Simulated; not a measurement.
# Cs2Ni2Cl6, r2SCAN: a self-consistent calculation at fixed positions

Program: an electronic-structure code (development build), plane waves with its own PAW datasets. The cell is a slab in vacuum. It was generated, and needn't be a real material.

## Input

Lengths are in Å, energies in eV and positions fractional. Keys for the starting density, mixing and convergence are left out.

```yaml
crystal:
  lattice:
    - [7.153492, 0.0, 0.0]
    - [-3.873049, -6.352872, 0.0]
    - [0.0, 0.0, 17.29474]
  atoms:
    - { symbol: Cs, position: [0.660861, 0.32478, 0.130038] }
    - { symbol: Cs, position: [0.327949, 0.64275, 0.290101] }
    - { symbol: Ni, position: [0.014157, 0.9979, 0.203062] }
    - { symbol: Ni, position: [0.007429, 1.4e-05, 0.032912] }
    - { symbol: Cl, position: [0.304455, 0.128489, 0.289983] }
    - { symbol: Cl, position: [0.169918, 0.843082, 0.131232] }
    - { symbol: Cl, position: [0.819964, 0.653939, 0.292078] }
    - { symbol: Cl, position: [0.691755, 0.827781, 0.124165] }
    - { symbol: Cl, position: [0.844383, 0.133913, 0.289492] }
    - { symbol: Cl, position: [0.163902, 0.291044, 0.123963] }
kpoints:
  mp_grid: { grid: [3, 3, 1], shift: [0.0, 0.0, 0.0] }
magnetization:
  spin_polarized: false
scf:
  occupations: { method: fermi_dirac }
  lower_state_search: "off"
hamiltonian:
  pseudopotentials: { kind: paw }
  xc: r2scan
basis:
  ecutwfc: 500
```

## Result

- Free energy: -29573.3241 eV per cell, -2957.3324 eV per atom (its zero depends on the PAW datasets)
- Energy extrapolated to zero smearing: -29573.1462 eV per cell
- Valence electrons: 96
- k-points at the start of the run: 5
- Spin: not polarised

Electrons near each atom are the smooth valence density's integral over a sphere (radii in Å: Cs 1.40, Ni 1.38, Cl 1.28). The spheres may overlap, only waves up to 11 Å⁻¹ are summed, and the values aren't ionic charges.

| Atom | Electrons |
|---|---|
| Cs 1 | 6.67 |
| Cs 2 | 6.68 |
| Ni 3 | 17.36 |
| Ni 4 | 16.98 |
| Cl 5 | 6.16 |
| Cl 6 | 6.20 |
| Cl 7 | 6.13 |
| Cl 8 | 6.19 |
| Cl 9 | 6.14 |
| Cl 10 | 6.23 |

Long-wave Fourier components of the smooth valence density, as its integral over the cell times exp(-iG·r), in electrons:

| h k l | d, Å | Re | Im |
|---|---|---|---|
| 0 0 1 | 17.295 | 35.4 | -70.2 |
| 0 0 2 | 8.647 | -23.3 | -30.4 |
| 1 -1 0 | 6.356 | 36.7 | -3.37 |
| 0 1 0 | 6.353 | 35.4 | 0.11 |
| 1 0 0 | 6.108 | 34.1 | -2.38 |
| 1 -1 1 | 5.966 | 19.4 | -24.4 |
| 1 -1 -1 | 5.966 | 24.3 | 19.3 |
| 0 1 1 | 5.963 | 22.3 | -22.2 |
| 0 1 -1 | 5.963 | 21.4 | 19.7 |
| 0 0 3 | 5.765 | -0.34 | 1.92 |
| 1 0 1 | 5.759 | 18.8 | -20.6 |
| 1 0 -1 | 5.759 | 22.5 | 19.5 |
| 1 -1 2 | 5.121 | -2.72 | -15.7 |
| 1 -1 -2 | 5.121 | 3.89 | 16.9 |

This state isn't known to be the ground state.
